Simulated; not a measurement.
# Al2O4H2, PBE: a self-consistent calculation at fixed positions

Program: an electronic-structure code (development build), plane waves with its own PAW datasets. The cell is strained, with displaced atoms. It was generated, and needn't be a real material.

## Input

Lengths are in Å, energies in eV and positions fractional. Keys for the starting density, mixing and convergence are left out.

```yaml
crystal:
  lattice:
    - [2.802963, 0.015398, 0.016199]
    - [1.368714, -6.153039, -0.009914]
    - [-0.02089, -0.010917, -3.612847]
  atoms:
    - { symbol: Al, position: [0.66442, 0.650196, 0.754441] }
    - { symbol: Al, position: [0.325526, 0.361805, 0.232108] }
    - { symbol: O, position: [0.290764, 0.4157, 0.781008] }
    - { symbol: O, position: [0.733131, 0.574696, 0.277858] }
    - { symbol: O, position: [0.070942, 0.834554, 0.767475] }
    - { symbol: O, position: [0.922376, 0.159621, 0.254327] }
    - { symbol: H, position: [0.013752, 0.964071, 0.628018] }
    - { symbol: H, position: [0.989839, 0.047614, 0.11195] }
kpoints:
  mp_grid: { grid: [7, 3, 5], shift: [0.5, 0.0, 0.5] }
magnetization:
  spin_polarized: false
scf:
  occupations: { method: fermi_dirac }
  lower_state_search: "off"
hamiltonian:
  pseudopotentials: { kind: paw }
  xc: pbe
basis:
  ecutwfc: 420
```

## Result

- Free energy: -3383.5713 eV per cell, -422.9464 eV per atom (its zero depends on the PAW datasets)
- Energy extrapolated to zero smearing: -3383.5713 eV per cell
- Valence electrons: 32
- k-points at the start of the run: 53
- Spin: not polarised

Electrons near each atom are the smooth valence density's integral over a sphere (radii in Å: Al 1.40, O 0.95, H 0.66). The spheres may overlap, only waves up to 11 Å⁻¹ are summed, and the values aren't ionic charges.

| Atom | Electrons |
|---|---|
| Al 1 | 4.23 |
| Al 2 | 4.51 |
| O 3 | 5.95 |
| O 4 | 5.95 |
| O 5 | 6.06 |
| O 6 | 6.09 |
| H 7 | 1.13 |
| H 8 | 1.38 |

Long-wave Fourier components of the smooth valence density, as its integral over the cell times exp(-iG·r), in electrons:

| h k l | d, Å | Re | Im |
|---|---|---|---|
| 0 1 0 | 6.160 | -4.95 | -0.20 |
| 0 0 1 | 3.613 | 0.69 | -0.02 |
| 0 1 1 | 3.124 | -4.41 | -0.54 |
| 0 1 -1 | 3.108 | 4.58 | -0.60 |
| 0 2 0 | 3.080 | 1.47 | 0.09 |
| 1 0 0 | 2.739 | 6.79 | 0.25 |
| 1 1 0 | 2.727 | 5.29 | 0.38 |
| 0 2 1 | 2.351 | -13.2 | 0.82 |
| 0 2 -1 | 2.337 | 12.8 | 2.03 |
| 1 -1 0 | 2.327 | 6.19 | -0.45 |
| 1 2 0 | 2.304 | 6.16 | -0.15 |
| 1 0 -1 | 2.196 | -9.71 | -0.99 |
| 1 1 -1 | 2.187 | 10.5 | 1.23 |
| 1 0 1 | 2.170 | 9.93 | -1.87 |

This state isn't known to be the ground state.
